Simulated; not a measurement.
# FeKSe2O8, PBE: a self-consistent calculation at fixed positions

Program: an electronic-structure code (development build), plane waves with its own PAW datasets. The cell is a slab in vacuum. It was generated, and needn't be a real material.

## Input

Lengths are in Å, energies in eV and positions fractional. Keys for the starting density, mixing and convergence are left out.

```yaml
crystal:
  lattice:
    - [5.063948, 0.0, 0.0]
    - [0.425774, 8.239543, 0.0]
    - [0.0, 0.0, 11.959634]
  atoms:
    - { symbol: Fe, position: [0.057656, 0.001105, 0.044552] }
    - { symbol: K, position: [0.051398, 0.499594, 0.037144] }
    - { symbol: Se, position: [0.588951, 0.8073, 0.186443] }
    - { symbol: Se, position: [0.938698, 0.220787, 0.284497] }
    - { symbol: O, position: [0.388682, 0.946144, 0.14114] }
    - { symbol: O, position: [0.140365, 0.07732, 0.34785] }
    - { symbol: O, position: [0.491637, 0.647546, 0.167471] }
    - { symbol: O, position: [0.027818, 0.395968, 0.303609] }
    - { symbol: O, position: [0.608945, 0.855868, 0.316742] }
    - { symbol: O, position: [0.681006, 0.202852, 0.326955] }
    - { symbol: O, position: [0.943655, 0.192314, 0.153032] }
    - { symbol: O, position: [0.851767, 0.826704, 0.141897] }
kpoints:
  mp_grid: { grid: [4, 3, 1], shift: [0.5, 0.5, 0.0] }
magnetization:
  spin_polarized: false
scf:
  occupations: { method: fermi_dirac }
  lower_state_search: "off"
hamiltonian:
  pseudopotentials: { kind: paw }
  xc: pbe
basis:
  ecutwfc: 420
```

## Result

- Free energy: -21473.0524 eV per cell, -1789.4210 eV per atom (its zero depends on the PAW datasets)
- Energy extrapolated to zero smearing: -21472.7828 eV per cell
- Valence electrons: 105
- k-points at the start of the run: 6
- Spin: not polarised

Electrons near each atom are the smooth valence density's integral over a sphere (radii in Å: Fe 1.40, K 1.40, Se 1.40, O 0.95). The spheres may overlap, only waves up to 11 Å⁻¹ are summed, and the values aren't ionic charges.

| Atom | Electrons |
|---|---|
| Fe 1 | 15.08 |
| K 2 | 7.77 |
| Se 3 | 20.70 |
| Se 4 | 19.96 |
| O 5 | 5.86 |
| O 6 | 5.56 |
| O 7 | 6.12 |
| O 8 | 5.84 |
| O 9 | 5.71 |
| O 10 | 6.16 |
| O 11 | 5.86 |
| O 12 | 6.14 |

Long-wave Fourier components of the smooth valence density, as the integral over the cell of the density times exp(-iG·r), in electrons:

| h k l | d, Å | Re | Im |
|---|---|---|---|
| 0 0 1 | 11.960 | 28.5 | -76.2 |
| 0 1 0 | 8.239 | 27.6 | -1.72 |
| 0 1 1 | 6.785 | 6.37 | -3.73 |
| 0 1 -1 | 6.785 | 11.6 | 34.0 |
| 0 0 2 | 5.980 | -24.1 | -18.8 |
| 1 0 0 | 5.057 | 21.4 | 10.7 |
| 0 1 2 | 4.840 | 23.4 | -2.55 |
| 0 1 -2 | 4.840 | -26.8 | 12.1 |
| 1 0 1 | 4.658 | 24.4 | -11.8 |
| 1 0 -1 | 4.658 | -4.15 | 2.74 |
| 1 1 0 | 4.413 | 0.00 | -34.2 |
| 1 -1 0 | 4.214 | 5.61 | 35.1 |
| 1 1 1 | 4.140 | -26.4 | -1.58 |
| 1 1 -1 | 4.140 | 31.0 | -8.26 |

This state isn't known to be the ground state. Spin polarisation was switched off, and a magnetic state may lie much lower.
